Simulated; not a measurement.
# Ru8Sc4, a composed functional: a self-consistent calculation at fixed positions

Program: an electronic-structure code (development build), plane waves with its own PAW datasets. The cell is a known structure type with other elements put in, then strained and with its atoms displaced. It was generated, and needn't be a real material.

## Input

Lengths are in Å, energies in eV and positions fractional. Keys for the starting density, mixing and convergence are left out.

```yaml
crystal:
  lattice:
    - [5.254193, 0.039501, -0.015324]
    - [-2.592888, 4.488324, 0.052304]
    - [-0.024979, 0.084025, 8.187444]
  atoms:
    - { symbol: Ru, position: [0.996014, 0.007179, 0.998827] }
    - { symbol: Ru, position: [0.002238, 0.004383, 0.50178] }
    - { symbol: Sc, position: [0.359902, 0.690961, 0.058642] }
    - { symbol: Sc, position: [0.65761, 0.327878, 0.557329] }
    - { symbol: Sc, position: [0.330544, 0.673946, 0.441983] }
    - { symbol: Sc, position: [0.68081, 0.335525, 0.942182] }
    - { symbol: Ru, position: [0.834086, 0.681225, 0.249533] }
    - { symbol: Ru, position: [0.169852, 0.865142, 0.744908] }
    - { symbol: Ru, position: [0.329472, 0.160031, 0.244927] }
    - { symbol: Ru, position: [0.168571, 0.3301, 0.758638] }
    - { symbol: Ru, position: [0.84703, 0.184969, 0.247538] }
    - { symbol: Ru, position: [0.668498, 0.835464, 0.746989] }
kpoints:
  mp_grid: { grid: [4, 4, 3], shift: [0.0, 0.5, 0.5] }
magnetization:
  spin_polarized: false
scf:
  occupations: { method: gaussian, width: 0.0165 }
  lower_state_search: "off"
hamiltonian:
  pseudopotentials: { kind: paw }
  xc:
    exchange: { pbe: { weight: 1.0, kappa: 0.78, mu: 0.111 } }
    correlation: { pbe: { weight: 1.0, beta: 0.0471 } }
basis:
  ecutwfc: 420
```

## Result

- Free energy: -54882.7721 eV per cell, -4573.5643 eV per atom (its zero depends on the PAW datasets)
- Energy extrapolated to zero smearing: -54882.7714 eV per cell
- Valence electrons: 172
- k-points at the start of the run: 24
- Spin: not polarised

Electrons near each atom are the smooth valence density's integral over a sphere (radii in Å: Ru 1.40, Sc 1.40). The spheres may overlap, only waves up to 11 Å⁻¹ are summed, and the values aren't ionic charges.

| Atom | Electrons |
|---|---|
| Ru 1 | 15.55 |
| Ru 2 | 15.50 |
| Sc 3 | 9.61 |
| Sc 4 | 9.60 |
| Sc 5 | 9.59 |
| Sc 6 | 9.62 |
| Ru 7 | 15.40 |
| Ru 8 | 15.49 |
| Ru 9 | 15.38 |
| Ru 10 | 15.46 |
| Ru 11 | 15.39 |
| Ru 12 | 15.40 |

Long-wave Fourier components of the smooth valence density, as its integral over the cell times exp(-iG·r), in electrons:

| h k l | d, Å | Re | Im |
|---|---|---|---|
| 0 0 1 | 8.186 | 0.78 | 0.16 |
| 1 0 0 | 4.569 | 21.6 | 0.07 |
| 1 -1 0 | 4.509 | 23.3 | 0.23 |
| 0 1 0 | 4.507 | 25.4 | -1.80 |
| 0 0 2 | 4.093 | -24.5 | -1.24 |
| 1 0 1 | 3.998 | 10.6 | 0.48 |
| 0 1 1 | 3.982 | -8.98 | 0.70 |
| 1 0 -1 | 3.982 | -10.5 | 1.87 |
| 1 -1 -1 | 3.976 | 10.1 | -0.24 |
| 1 -1 1 | 3.924 | -9.35 | 3.92 |
| 0 1 -1 | 3.915 | 8.85 | -3.11 |
| 0 1 2 | 3.061 | 0.28 | -1.51 |
| 1 0 2 | 3.056 | -0.37 | 2.91 |
| 1 -1 -2 | 3.054 | -0.82 | 1.76 |

This state isn't known to be the ground state.
